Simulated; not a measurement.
# Re4Co4B4, r2SCAN: a self-consistent calculation at fixed positions

Program: an electronic-structure code (development build), plane waves with its own PAW datasets. The cell matches entry 1511055 of the Crystallography Open Database, at 1.014 times its volume per atom.

## Input

Lengths are in Å, energies in eV and positions fractional. Keys for the starting density, mixing and convergence are left out.

```yaml
crystal:
  lattice:
    - [5.673379, 0.0, 0.0]
    - [0.0, 3.235474, 0.0]
    - [0.0, 0.0, 6.583451]
  atoms:
    - { symbol: Re, position: [0.021, 0.25, 0.18] }
    - { symbol: Re, position: [0.479, 0.75, 0.68] }
    - { symbol: Re, position: [0.521, 0.25, 0.32] }
    - { symbol: Re, position: [0.979, 0.75, 0.82] }
    - { symbol: Co, position: [0.142, 0.25, 0.561] }
    - { symbol: Co, position: [0.358, 0.75, 0.061] }
    - { symbol: Co, position: [0.642, 0.25, 0.939] }
    - { symbol: Co, position: [0.858, 0.75, 0.439] }
    - { symbol: B, position: [0.765, 0.25, 0.623] }
    - { symbol: B, position: [0.735, 0.75, 0.123] }
    - { symbol: B, position: [0.265, 0.25, 0.877] }
    - { symbol: B, position: [0.235, 0.75, 0.377] }
kpoints:
  mp_grid: { grid: [3, 6, 3], shift: [0.5, 0.0, 0.5] }
magnetization:
  spin_polarized: false
scf:
  occupations: { method: fermi_dirac, width: 0.0718 }
  lower_state_search: "off"
hamiltonian:
  pseudopotentials: { kind: paw }
  xc: r2scan
basis:
  ecutwfc: 500
```

## Result

- Free energy: -64677.9769 eV per cell, -5389.8314 eV per atom (its zero depends on the PAW datasets)
- Energy extrapolated to zero smearing: -64677.9008 eV per cell
- Valence electrons: 140
- k-points at the start of the run: 16
- Spin: not polarised

Electrons near each atom are the smooth valence density's integral over a sphere (radii in Å: Re 1.40, Co 1.39, B 1.15). The spheres may overlap, only waves up to 11 Å⁻¹ are summed, and the values aren't ionic charges.

| Atom | Electrons |
|---|---|
| Re 1 | 13.94 |
| Re 2 | 13.94 |
| Re 3 | 13.94 |
| Re 4 | 13.94 |
| Co 5 | 17.74 |
| Co 6 | 17.74 |
| Co 7 | 17.74 |
| Co 8 | 17.74 |
| B 9 | 3.16 |
| B 10 | 3.16 |
| B 11 | 3.16 |
| B 12 | 3.16 |

Long-wave Fourier components of the smooth valence density, as its integral over the cell times exp(-iG·r), in electrons:

| h k l | d, Å | Re | Im |
|---|---|---|---|
| 1 0 1 | 4.298 | -15.9 | 0.00 |
| 1 0 -1 | 4.298 | -15.9 | 0.00 |
| 0 0 2 | 3.292 | 15.4 | 0.00 |
| 0 1 1 | 2.904 | -6.45 | 0.00 |
| 0 1 -1 | 2.904 | 6.45 | 0.00 |
| 1 0 2 | 2.847 | -24.7 | 0.00 |
| 1 0 -2 | 2.847 | 24.7 | 0.00 |
| 2 0 0 | 2.837 | 14.4 | 0.00 |
| 2 0 1 | 2.605 | 10.0 | 0.00 |
| 2 0 -1 | 2.605 | -10.0 | 0.00 |
| 1 1 1 | 2.585 | 29.0 | 0.00 |
| 1 1 -1 | 2.585 | 29.0 | 0.00 |
| 1 -1 1 | 2.585 | -29.0 | 0.00 |
| 1 -1 -1 | 2.585 | -29.0 | 0.00 |

This state isn't known to be the ground state.
